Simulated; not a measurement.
# Cs2La2Cd2Se6, r2SCAN: a self-consistent calculation at fixed positions

Program: an electronic-structure code (development build), plane waves with its own PAW datasets. The cell is a known structure type with other elements put in, then strained and with its atoms displaced. It was generated, and needn't be a real material.

## Input

Lengths are in Å, energies in eV and positions fractional. Keys for the starting density, mixing and convergence are left out.

```yaml
crystal:
  lattice:
    - [4.425135, 0.011018, 0.047928]
    - [2.192734, -7.947407, 0.035492]
    - [-0.125708, 0.016797, -11.6874]
  atoms:
    - { symbol: Cs, position: [0.754035, 0.488435, 0.755602] }
    - { symbol: Cs, position: [0.247218, 0.475145, 0.276526] }
    - { symbol: La, position: [0.920831, 0.005689, 0.484454] }
    - { symbol: La, position: [0.949351, 0.003698, 0.022612] }
    - { symbol: Cd, position: [0.486099, 0.044975, 0.761969] }
    - { symbol: Cd, position: [0.519642, 0.892651, 0.256905] }
    - { symbol: Se, position: [0.130355, 0.847716, 0.738166] }
    - { symbol: Se, position: [0.974851, 0.1324, 0.244252] }
    - { symbol: Se, position: [0.341655, 0.283346, 0.528151] }
    - { symbol: Se, position: [0.608749, 0.742391, 0.041245] }
    - { symbol: Se, position: [0.66674, 0.735411, 0.444872] }
    - { symbol: Se, position: [0.34824, 0.313171, 0.969856] }
kpoints:
  mp_grid: { grid: [4, 3, 2], shift: [0.5, 0.0, 0.5] }
magnetization:
  spin_polarized: false
scf:
  occupations: { method: fermi_dirac }
  lower_state_search: "off"
hamiltonian:
  pseudopotentials: { kind: paw }
  xc: r2scan
basis:
  ecutwfc: 500
```

## Result

- Free energy: -73323.3036 eV per cell, -6110.2753 eV per atom (its zero depends on the PAW datasets)
- Energy extrapolated to zero smearing: -73323.3035 eV per cell
- Valence electrons: 176
- k-points at the start of the run: 12
- Spin: not polarised

Electrons near each atom are the smooth valence density's integral over a sphere (radii in Å: Cs 1.40, La 1.40, Cd 1.40, Se 1.40). The spheres may overlap, only waves up to 11 Å⁻¹ are summed, and the values aren't ionic charges.

| Atom | Electrons |
|---|---|
| Cs 1 | 6.69 |
| Cs 2 | 6.70 |
| La 3 | 8.12 |
| La 4 | 8.10 |
| Cd 5 | 18.59 |
| Cd 6 | 18.73 |
| Se 7 | 15.00 |
| Se 8 | 15.12 |
| Se 9 | 14.97 |
| Se 10 | 14.99 |
| Se 11 | 15.10 |
| Se 12 | 14.88 |

Long-wave Fourier components of the smooth valence density, as its integral over the cell times exp(-iG·r), in electrons:

| h k l | d, Å | Re | Im |
|---|---|---|---|
| 0 0 1 | 11.685 | -0.71 | -5.95 |
| 0 1 0 | 7.953 | 43.6 | 6.67 |
| 0 1 -1 | 6.584 | -7.49 | 0.82 |
| 0 1 1 | 6.566 | 6.00 | -2.05 |
| 0 0 2 | 5.843 | -9.97 | 5.27 |
| 0 1 -2 | 4.715 | -30.0 | -5.42 |
| 0 1 2 | 4.702 | -31.7 | -10.4 |
| 1 0 0 | 4.268 | -30.0 | -4.10 |
| 1 1 0 | 4.257 | -30.1 | -4.78 |
| 1 0 -1 | 4.035 | -19.9 | 1.39 |
| 1 1 -1 | 4.028 | 24.1 | -6.00 |
| 1 0 1 | 3.983 | 11.3 | -4.85 |
| 0 2 0 | 3.976 | -14.2 | 18.4 |
| 1 1 1 | 3.972 | -16.0 | 0.07 |

This state isn't known to be the ground state.
